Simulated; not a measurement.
# Be2Li2P2, a composed functional: a self-consistent calculation at fixed positions

Program: an electronic-structure code (development build), plane waves with its own PAW datasets. The cell is a slab in vacuum. It was generated, and needn't be a real material.

## Input

Lengths are in Å, energies in eV and positions fractional. Keys for the starting density, mixing and convergence are left out.

```yaml
crystal:
  lattice:
    - [3.648781, 0.0, 0.0]
    - [0.069365, 3.645168, 0.0]
    - [0.0, 0.0, 21.29384663]
  atoms:
    - { symbol: Be, position: [0.984088, 0.997974, 0.50212564] }
    - { symbol: Be, position: [0.49089, 0.510242, 0.49114943] }
    - { symbol: Li, position: [0.48185, 0.993563, 0.39917635] }
    - { symbol: Li, position: [0.999256, 0.518575, 0.60082365] }
    - { symbol: P, position: [0.471353, 0.041997, 0.56608146] }
    - { symbol: P, position: [0.998182, 0.506938, 0.44369982] }
kpoints:
  mp_grid: { grid: [5, 5, 1], shift: [0.0, 0.0, 0.0] }
magnetization:
  spin_polarized: false
scf:
  occupations: { method: gaussian, width: 0.1906 }
  lower_state_search: "off"
hamiltonian:
  pseudopotentials: { kind: paw }
  xc: { exchange: r2scan, correlation: pbesol }
efield:
  axis: 3
  dipole_correction: true
basis:
  ecutwfc: 500
```

## Result

- Free energy: -2125.2246 eV per cell, -354.2041 eV per atom (its zero depends on the PAW datasets)
- Energy extrapolated to zero smearing: -2125.2246 eV per cell
- Valence electrons: 20
- k-points at the start of the run: 13
- Spin: not polarised

Electrons near each atom are the smooth valence density's integral over a sphere (radii in Å: Be 1.31, Li 1.40, P 1.39). The spheres may overlap, only waves up to 11 Å⁻¹ are summed, and the values aren't ionic charges.

| Atom | Electrons |
|---|---|
| Be 1 | 2.15 |
| Be 2 | 2.23 |
| Li 3 | 2.50 |
| Li 4 | 2.56 |
| P 5 | 4.67 |
| P 6 | 4.92 |

Long-wave Fourier components of the smooth valence density, as its integral over the cell times exp(-iG·r), in electrons:

| h k l | d, Å | Re | Im |
|---|---|---|---|
| 0 0 1 | 21.294 | -17.8 | 0.22 |
| 0 0 2 | 10.647 | 12.1 | -0.29 |
| 0 0 3 | 7.098 | -4.98 | 0.16 |
| 0 0 4 | 5.324 | -1.11 | 0.14 |
| 0 0 5 | 4.259 | 4.61 | -0.49 |
| 1 0 0 | 3.648 | 0.09 | -0.65 |
| 0 1 0 | 3.645 | -0.12 | -0.19 |
| 1 0 1 | 3.596 | -0.06 | 0.85 |
| 1 0 -1 | 3.596 | -0.20 | 0.26 |
| 0 1 1 | 3.593 | 0.41 | -0.02 |
| 0 1 -1 | 3.593 | -0.09 | 0.41 |
| 0 0 6 | 3.549 | -5.12 | 0.76 |
| 1 0 2 | 3.451 | 0.11 | -0.58 |
| 1 0 -2 | 3.451 | 0.38 | -0.06 |

This state isn't known to be the ground state.
